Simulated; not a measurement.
# KAg2Se4SbS, PBE: a self-consistent calculation at fixed positions

Program: an electronic-structure code (development build), plane waves with its own PAW datasets. The cell is a crystal's, with a point defect. It was generated, and needn't be a real material.

## Input

Lengths are in Å, energies in eV and positions fractional. Keys for the starting density, mixing and convergence are left out.

```yaml
crystal:
  lattice:
    - [-3.774347, 3.541376, 4.632109]
    - [3.512181, -3.496737, 4.381735]
    - [3.71066, 3.43305, -4.595681]
  atoms:
    - { symbol: K, position: [0.998208, 0.991521, 0.000438] }
    - { symbol: Ag, position: [0.772414, 0.252382, 0.510901] }
    - { symbol: Ag, position: [0.271228, 0.761763, 0.538856] }
    - { symbol: Se, position: [0.848121, 0.446016, 0.978486] }
    - { symbol: Se, position: [0.544291, 0.558051, 0.407714] }
    - { symbol: Se, position: [0.455299, 0.858887, 0.006612] }
    - { symbol: Se, position: [0.134194, 0.153548, 0.595488] }
    - { symbol: Sb, position: [0.498917, 0.513082, 0.007258] }
    - { symbol: S, position: [0.41427, 0.364197, 0.567964] }
kpoints:
  mp_grid: { grid: [3, 4, 4], shift: [0.5, 0.5, 0.0] }
magnetization:
  spin_polarized: true
scf:
  occupations: { method: fermi_dirac }
hamiltonian:
  pseudopotentials: { kind: paw }
  xc: pbe
total_charge: -1
basis:
  ecutwfc: 420
```

## Result

- Free energy: -45971.9531 eV per cell, -5107.9948 eV per atom (its zero depends on the PAW datasets)
- Energy extrapolated to zero smearing: -45971.8876 eV per cell
- Valence electrons: 133
- k-points at the start of the run: 24
- Spin: collinear, with every site's spin moment under 0.01 μB

Electrons near each atom are the smooth valence density's integral over a sphere (radii in Å: K 1.40, Ag 1.40, Se 1.40, Sb 1.40, S 1.32). The spheres may overlap, only waves up to 11 Å⁻¹ are summed, and the values aren't ionic charges.

| Atom | Electrons |
|---|---|
| K 1 | 7.88 |
| Ag 2 | 18.11 |
| Ag 3 | 18.04 |
| Se 4 | 15.08 |
| Se 5 | 15.23 |
| Se 6 | 15.28 |
| Se 7 | 15.25 |
| Sb 8 | 13.51 |
| S 9 | 5.59 |

Long-wave Fourier components of the smooth valence density, as its integral over the cell times exp(-iG·r), in electrons:

| h k l | d, Å | Re | Im |
|---|---|---|---|
| 1 0 -1 | 5.797 | -13.8 | 1.95 |
| 1 0 0 | 5.538 | -18.6 | -1.49 |
| 0 1 -1 | 5.488 | -12.1 | 7.57 |
| 0 1 0 | 5.475 | -16.8 | -2.48 |
| 1 -1 0 | 5.058 | -4.41 | 5.14 |
| 0 0 1 | 4.970 | -12.5 | 7.73 |
| 1 1 -1 | 4.501 | -31.4 | -2.98 |
| 1 -1 -1 | 3.606 | -0.24 | 1.16 |
| 1 -1 1 | 3.487 | 1.87 | -7.31 |
| 2 0 -1 | 3.445 | 39.4 | 33.8 |
| 1 1 -2 | 3.393 | 37.1 | -32.7 |
| 0 2 -1 | 3.285 | 44.5 | 38.2 |
| 1 1 0 | 3.282 | 40.4 | -42.0 |
| 2 -1 -1 | 3.094 | 7.67 | -20.6 |

This state isn't known to be the ground state.
